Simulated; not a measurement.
# Cu2HoSn, a composed functional: a self-consistent calculation at fixed positions

Program: an electronic-structure code (development build), plane waves with its own PAW datasets. The cell is a known structure type with other elements put in, then strained and with its atoms displaced. It was generated, and needn't be a real material.

## Input

Lengths are in Å, energies in eV and positions fractional. Keys for the starting density, mixing and convergence are left out.

```yaml
crystal:
  lattice:
    - [-0.062241, 3.215556, 3.195764]
    - [3.199844, 0.005325, 3.128197]
    - [3.24707, 3.195216, -0.041901]
  atoms:
    - { symbol: Cu, position: [0.251087, 0.250863, 0.262103] }
    - { symbol: Cu, position: [0.767429, 0.74512, 0.738694] }
    - { symbol: Ho, position: [0.023302, 0.974519, 0.012752] }
    - { symbol: Sn, position: [0.499657, 0.49271, 0.52057] }
kpoints:
  mp_grid: { grid: [5, 5, 5], shift: [0.5, 0.0, 0.5] }
magnetization:
  spin_polarized: false
scf:
  occupations: { method: methfessel_paxton, width: 0.0217 }
hamiltonian:
  pseudopotentials: { kind: paw }
  xc: { exchange: r2scan, correlation: pbesol }
basis:
  ecutwfc: 500
```

## Result

- Free energy: -30659.6807 eV per cell, -7664.9202 eV per atom (its zero depends on the PAW datasets)
- Energy extrapolated to zero smearing: -30659.6808 eV per cell
- Valence electrons: 73
- k-points at the start of the run: 63
- Spin: not polarised

Electrons near each atom are the smooth valence density's integral over a sphere (radii in Å: Cu 1.40, Ho 1.40, Sn 1.40). The spheres may overlap, only waves up to 11 Å⁻¹ are summed, and the values aren't ionic charges.

| Atom | Electrons |
|---|---|
| Cu 1 | 18.70 |
| Cu 2 | 18.70 |
| Ho 3 | 19.15 |
| Sn 4 | 12.47 |

Long-wave Fourier components of the smooth valence density, as its integral over the cell times exp(-iG·r), in electrons:

| h k l | d, Å | Re | Im |
|---|---|---|---|
| 1 0 0 | 3.768 | 7.28 | -2.39 |
| 0 0 1 | 3.736 | 3.49 | 0.01 |
| 1 1 1 | 3.672 | 7.02 | -0.30 |
| 0 1 0 | 3.663 | 4.99 | 2.01 |
| 0 1 1 | 3.253 | -7.17 | 0.12 |
| 1 0 1 | 3.203 | -7.66 | -2.47 |
| 1 1 0 | 3.182 | -7.28 | 1.98 |
| 1 0 -1 | 2.314 | 42.2 | -1.31 |
| 1 -1 0 | 2.287 | 41.5 | -5.29 |
| 1 1 2 | 2.277 | 41.5 | -4.10 |
| 2 1 1 | 2.266 | 41.4 | -5.38 |
| 0 1 -1 | 2.248 | 41.0 | 3.94 |
| 1 2 1 | 2.237 | 41.2 | -0.10 |
| 1 -1 -1 | 1.978 | 0.70 | -2.30 |

This state isn't known to be the ground state.
